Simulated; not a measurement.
# Cs2TeBr6, a composed functional: a self-consistent calculation at fixed positions

Program: an electronic-structure code (development build), plane waves with its own PAW datasets. The cell is a known structure type with other elements put in, at an estimated volume, with no exact symmetry. It was generated, and needn't be a real material.

## Input

Lengths are in Å, energies in eV and positions fractional. Keys for the starting density, mixing and convergence are left out.

```yaml
crystal:
  lattice:
    - [-0.00675403, 5.4718217, 5.47218821]
    - [5.41747284, 0.01888293, 5.44655124]
    - [5.39592944, 5.42464033, 0.04042634]
  atoms:
    - { symbol: Cs, position: [0.243261, 0.26131, 0.248658] }
    - { symbol: Cs, position: [0.748486, 0.748293, 0.751185] }
    - { symbol: Te, position: [0.99363, 0.002926, 0.002977] }
    - { symbol: Br, position: [0.756772, 0.247991, 0.235405] }
    - { symbol: Br, position: [0.240094, 0.763392, 0.237892] }
    - { symbol: Br, position: [0.245351, 0.760089, 0.761815] }
    - { symbol: Br, position: [0.771946, 0.23375, 0.760296] }
    - { symbol: Br, position: [0.250322, 0.238337, 0.754471] }
    - { symbol: Br, position: [0.76175, 0.755034, 0.241527] }
kpoints:
  mp_grid: { grid: [3, 3, 3], shift: [0.0, 0.0, 0.5] }
magnetization:
  spin_polarized: false
scf:
  occupations: { method: fermi_dirac }
  lower_state_search: "off"
hamiltonian:
  pseudopotentials: { kind: paw }
  xc: { exchange: r2scan, correlation: pbesol }
basis:
  ecutwfc: 500
```

## Result

- Free energy: -35201.7306 eV per cell, -3911.3034 eV per atom (its zero depends on the PAW datasets)
- Energy extrapolated to zero smearing: -35201.7306 eV per cell
- Valence electrons: 76
- k-points at the start of the run: 14
- Spin: not polarised

Electrons near each atom are the smooth valence density's integral over a sphere (radii in Å: Cs 1.40, Te 1.40, Br 1.40). The spheres may overlap, only waves up to 11 Å⁻¹ are summed, and the values aren't ionic charges.

| Atom | Electrons |
|---|---|
| Cs 1 | 6.69 |
| Cs 2 | 6.69 |
| Te 3 | 13.96 |
| Br 4 | 6.15 |
| Br 5 | 6.15 |
| Br 6 | 6.15 |
| Br 7 | 6.18 |
| Br 8 | 6.12 |
| Br 9 | 6.14 |

Long-wave Fourier components of the smooth valence density, as the integral over the cell of the density times exp(-iG·r), in electrons:

| h k l | d, Å | Re | Im |
|---|---|---|---|
| 1 0 0 | 6.300 | 15.8 | 0.39 |
| 1 1 1 | 6.289 | 16.2 | -0.06 |
| 0 1 0 | 6.260 | 15.1 | -0.19 |
| 0 0 1 | 6.227 | 15.9 | -0.22 |
| 1 1 0 | 5.439 | 11.5 | -0.14 |
| 1 0 1 | 5.438 | 11.6 | 0.04 |
| 0 1 1 | 5.410 | 11.5 | 0.58 |
| 2 1 1 | 3.869 | 11.7 | 1.28 |
| 1 -1 0 | 3.846 | 11.6 | 0.88 |
| 1 2 1 | 3.841 | 11.6 | -0.32 |
| 1 0 -1 | 3.830 | 11.5 | 1.06 |
| 1 1 2 | 3.825 | 11.7 | 0.12 |
| 0 1 -1 | 3.822 | 11.5 | -0.64 |
| 2 0 1 | 3.293 | 7.91 | 0.70 |

This state isn't known to be the ground state.
